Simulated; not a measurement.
# Sr2MoFeO6, r2SCAN: a self-consistent calculation at fixed positions

Program: an electronic-structure code (development build), plane waves with its own PAW datasets. The cell matches entry 1526639 of the Crystallography Open Database, at 0.974 times its volume per atom.

## Input

Lengths are in Å, energies in eV and positions fractional. Keys for the starting density, mixing and convergence are left out.

```yaml
crystal:
  lattice:
    - [0.0, 5.52408, 0.0]
    - [5.52408, 0.0, 0.0]
    - [2.76204, 2.76204, -3.919214]
  atoms:
    - { symbol: Sr, position: [0.75, 0.25, 0.5] }
    - { symbol: Sr, position: [0.25, 0.75, 0.5] }
    - { symbol: Mo, position: [0.5, 0.5, 0.0] }
    - { symbol: Fe, position: [0.0, 0.0, 0.0] }
    - { symbol: O, position: [0.235, 0.235, 0.53] }
    - { symbol: O, position: [0.765, 0.765, 0.47] }
    - { symbol: O, position: [0.248, 0.248, 0.0] }
    - { symbol: O, position: [0.248, 0.752, 0.0] }
    - { symbol: O, position: [0.752, 0.752, 0.0] }
    - { symbol: O, position: [0.752, 0.248, 0.0] }
kpoints:
  mp_grid: { grid: [4, 4, 5], shift: [0.0, 0.0, 0.0] }
magnetization:
  spin_polarized: false
scf:
  occupations: { method: fermi_dirac }
  lower_state_search: "off"
hamiltonian:
  pseudopotentials: { kind: paw }
  xc: r2scan
basis:
  ecutwfc: 500
```

## Result

- Free energy: -19984.1181 eV per cell, -1998.4118 eV per atom (its zero depends on the PAW datasets)
- Energy extrapolated to zero smearing: -19984.0932 eV per cell
- Valence electrons: 86
- k-points at the start of the run: 27
- Spin: not polarised

Electrons near each atom are the smooth valence density's integral over a sphere (radii in Å: Sr 1.40, Mo 1.40, Fe 1.40, O 0.95). The spheres may overlap, only waves up to 11 Å⁻¹ are summed, and the values aren't ionic charges.

| Atom | Electrons |
|---|---|
| Sr 1 | 8.03 |
| Sr 2 | 8.03 |
| Mo 3 | 13.14 |
| Fe 4 | 17.05 |
| O 5 | 5.75 |
| O 6 | 5.75 |
| O 7 | 5.75 |
| O 8 | 5.75 |
| O 9 | 5.75 |
| O 10 | 5.75 |

Long-wave Fourier components of the smooth valence density, as its integral over the cell times exp(-iG·r), in electrons:

| h k l | d, Å | Re | Im |
|---|---|---|---|
| 0 1 0 | 4.515 | 4.50 | 0.00 |
| 0 1 1 | 4.515 | 4.50 | 0.00 |
| 1 0 0 | 4.515 | 4.50 | 0.00 |
| 1 0 1 | 4.515 | 4.50 | 0.00 |
| 0 0 1 | 3.919 | 20.5 | 0.00 |
| 1 1 1 | 3.906 | 20.3 | 0.00 |
| 1 -1 0 | 3.906 | 20.3 | 0.00 |
| 1 1 0 | 2.767 | 17.6 | 0.00 |
| 1 1 2 | 2.767 | 17.6 | 0.00 |
| 1 -1 1 | 2.767 | 17.6 | 0.00 |
| 1 -1 -1 | 2.767 | 17.6 | 0.00 |
| 0 2 1 | 2.762 | 17.4 | 0.00 |
| 2 0 1 | 2.762 | 17.4 | 0.00 |
| 0 1 2 | 2.362 | 2.17 | 0.00 |

This state isn't known to be the ground state.
